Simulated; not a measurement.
# Bi4Cr4O12, PBE +U: a self-consistent calculation at fixed positions

Program: an electronic-structure code (development build), plane waves with its own PAW datasets. The cell is a known structure type with other elements put in, at an estimated volume. It was generated, and needn't be a real material.

## Input

Lengths are in Å, energies in eV and positions fractional. Keys for the starting density, mixing and convergence are left out.

```yaml
crystal:
  lattice:
    - [5.66689231, 0.0, 0.0]
    - [-2.83344615, 4.90767356, 0.0]
    - [-5.66689231, 3.2717763, 9.38093319]
  atoms:
    - { symbol: Bi, position: [0.0, 0.0, 0.0] }
    - { symbol: Bi, position: [0.0, 0.0, 0.5] }
    - { symbol: Bi, position: [0.5, 0.5, 0.25] }
    - { symbol: Bi, position: [0.5, 0.5, 0.75] }
    - { symbol: Cr, position: [0.2205, 0.7795, 0.33075] }
    - { symbol: Cr, position: [0.2205, 0.7795, 0.83075] }
    - { symbol: Cr, position: [0.7205, 0.2795, 0.08075] }
    - { symbol: Cr, position: [0.7205, 0.2795, 0.58075] }
    - { symbol: O, position: [0.3974, 0.067, 0.4274] }
    - { symbol: O, position: [0.3974, 0.067, 0.9274] }
    - { symbol: O, position: [0.933, 0.4756, 0.4274] }
    - { symbol: O, position: [0.933, 0.4756, 0.9274] }
    - { symbol: O, position: [0.5244, 0.6026, 0.4274] }
    - { symbol: O, position: [0.5244, 0.6026, 0.9274] }
    - { symbol: O, position: [0.433, 0.1026, 0.1774] }
    - { symbol: O, position: [0.433, 0.1026, 0.6774] }
    - { symbol: O, position: [0.0244, 0.567, 0.1774] }
    - { symbol: O, position: [0.0244, 0.567, 0.6774] }
    - { symbol: O, position: [0.8974, 0.9756, 0.1774] }
    - { symbol: O, position: [0.8974, 0.9756, 0.6774] }
kpoints:
  mp_grid: { grid: [4, 4, 2], shift: [0.0, 0.0, 0.0] }
magnetization:
  spin_polarized: true
scf:
  occupations: { method: fermi_dirac, width: 0.1119 }
hamiltonian:
  pseudopotentials: { kind: paw }
  xc: pbe
  hubbard:
    projectors: all-electron-ortho-atomic
    sites: [{ species: Cr, l: d, u_eff: 6.83 }]
basis:
  ecutwfc: 420
```

## Result

- Free energy: -69892.7608 eV per cell, -3494.6380 eV per atom (its zero depends on the PAW datasets)
- Energy extrapolated to zero smearing: -69892.7606 eV per cell
- Valence electrons: 188
- k-points at the start of the run: 20 (the crystal's symmetry wasn't imposed)
- Spin: collinear
- Total spin moment of the cell: about 12.1 μB

Electrons near each atom are the smooth valence density's integral over a sphere (radii in Å: Bi 1.40, Cr 1.40, O 0.95). The spheres may overlap, only waves up to 11 Å⁻¹ are summed, and the values aren't ionic charges. The spin moments are the program's own, from other spheres that don't overlap.

| Atom | Electrons | Spin moment, μB |
|---|---|---|
| Bi 1 | 12.62 | 0.01 |
| Bi 2 | 12.62 | 0.01 |
| Bi 3 | 12.62 | 0.01 |
| Bi 4 | 12.62 | 0.01 |
| Cr 5 | 13.56 | 2.55 |
| Cr 6 | 13.56 | 2.55 |
| Cr 7 | 13.56 | 2.55 |
| Cr 8 | 13.56 | 2.55 |
| O 9 | 5.68 | -0.06 |
| O 10 | 5.68 | -0.06 |
| O 11 | 5.68 | -0.06 |
| O 12 | 5.68 | -0.06 |
| O 13 | 5.68 | -0.06 |
| O 14 | 5.68 | -0.06 |
| O 15 | 5.68 | -0.06 |
| O 16 | 5.68 | -0.06 |
| O 17 | 5.68 | -0.06 |
| O 18 | 5.68 | -0.06 |
| O 19 | 5.68 | -0.06 |
| O 20 | 5.68 | -0.06 |

Long-wave Fourier components of the smooth valence density, as its integral over the cell times exp(-iG·r), in electrons:

| h k l | d, Å | Re | Im |
|---|---|---|---|
| 1 0 -2 | 4.025 | -11.7 | 29.3 |
| 1 -1 0 | 4.025 | -11.7 | -29.3 |
| 0 1 2 | 4.025 | -11.7 | -29.3 |
| 0 1 -2 | 2.859 | 47.3 | -11.8 |
| 1 0 2 | 2.859 | 47.3 | 11.8 |
| 1 -1 -4 | 2.859 | 47.3 | -11.8 |
| 1 1 0 | 2.833 | 45.5 | 0.00 |
| 1 -2 -2 | 2.833 | 45.5 | 0.00 |
| 2 -1 -2 | 2.833 | 45.5 | 0.00 |
| 1 1 -2 | 2.425 | -17.9 | -13.7 |
| 1 -2 0 | 2.425 | 17.9 | -13.7 |
| 2 -1 -4 | 2.425 | 17.9 | 13.7 |
| 2 -1 0 | 2.425 | -17.9 | 13.7 |
| 1 1 2 | 2.425 | 17.9 | -13.7 |

This state isn't known to be the ground state.
